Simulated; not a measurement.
# Li2Se2H2, PBEsol: a self-consistent calculation at fixed positions

Program: an electronic-structure code (development build), plane waves with its own PAW datasets. The cell is a known structure type with other elements put in, then strained and with its atoms displaced. It was generated, and needn't be a real material.

## Input

Lengths are in Å, energies in eV and positions fractional. Keys for the starting density, mixing and convergence are left out.

```yaml
crystal:
  lattice:
    - [-6.352962, -0.02846, 0.024767]
    - [-0.024078, -2.904338, 2.845845]
    - [0.001893, 2.91642, 2.858154]
  atoms:
    - { symbol: Li, position: [0.502264, 0.501028, 0.492837] }
    - { symbol: Li, position: [0.989915, 0.499998, 0.499338] }
    - { symbol: Se, position: [0.248298, 0.480977, 0.003839] }
    - { symbol: Se, position: [0.750212, 0.001038, 0.470704] }
    - { symbol: H, position: [0.754247, 0.986464, 0.137968] }
    - { symbol: H, position: [0.248336, 0.136552, 0.992028] }
kpoints:
  mp_grid: { grid: [3, 5, 5], shift: [0.5, 0.0, 0.5] }
magnetization:
  spin_polarized: false
scf:
  occupations: { method: gaussian, width: 0.0468 }
  lower_state_search: "off"
hamiltonian:
  pseudopotentials: { kind: paw }
  xc: pbesol
basis:
  ecutwfc: 420
```

## Result

- Free energy: -11289.1893 eV per cell, -1881.5315 eV per atom (its zero depends on the PAW datasets)
- Energy extrapolated to zero smearing: -11289.1893 eV per cell
- Valence electrons: 40
- k-points at the start of the run: 38
- Spin: not polarised

Electrons near each atom are the smooth valence density's integral over a sphere (radii in Å: Li 1.40, Se 1.40, H 0.66). The spheres may overlap, only waves up to 11 Å⁻¹ are summed, and the values aren't ionic charges.

| Atom | Electrons |
|---|---|
| Li 1 | 2.75 |
| Li 2 | 2.76 |
| Se 3 | 15.30 |
| Se 4 | 15.36 |
| H 5 | 0.79 |
| H 6 | 0.74 |

Long-wave Fourier components of the smooth valence density, as its integral over the cell times exp(-iG·r), in electrons:

| h k l | d, Å | Re | Im |
|---|---|---|---|
| 1 0 0 | 6.353 | 0.20 | 0.18 |
| 0 0 1 | 4.083 | -2.98 | -3.34 |
| 0 1 0 | 4.065 | -3.08 | -2.13 |
| 1 1 0 | 3.443 | -2.03 | 23.7 |
| 1 0 -1 | 3.436 | -2.35 | -24.0 |
| 1 0 1 | 3.433 | 2.60 | -23.8 |
| 1 -1 0 | 3.406 | 1.85 | 23.6 |
| 2 0 0 | 3.176 | -20.0 | 0.00 |
| 0 1 -1 | 2.910 | -16.8 | 0.41 |
| 0 1 1 | 2.852 | -16.6 | -3.71 |
| 1 1 -1 | 2.655 | -4.40 | 0.27 |
| 1 -1 1 | 2.637 | 4.16 | 0.12 |
| 1 1 1 | 2.609 | 0.69 | 0.17 |
| 1 -1 -1 | 2.594 | -0.90 | 0.34 |

This state isn't known to be the ground state.
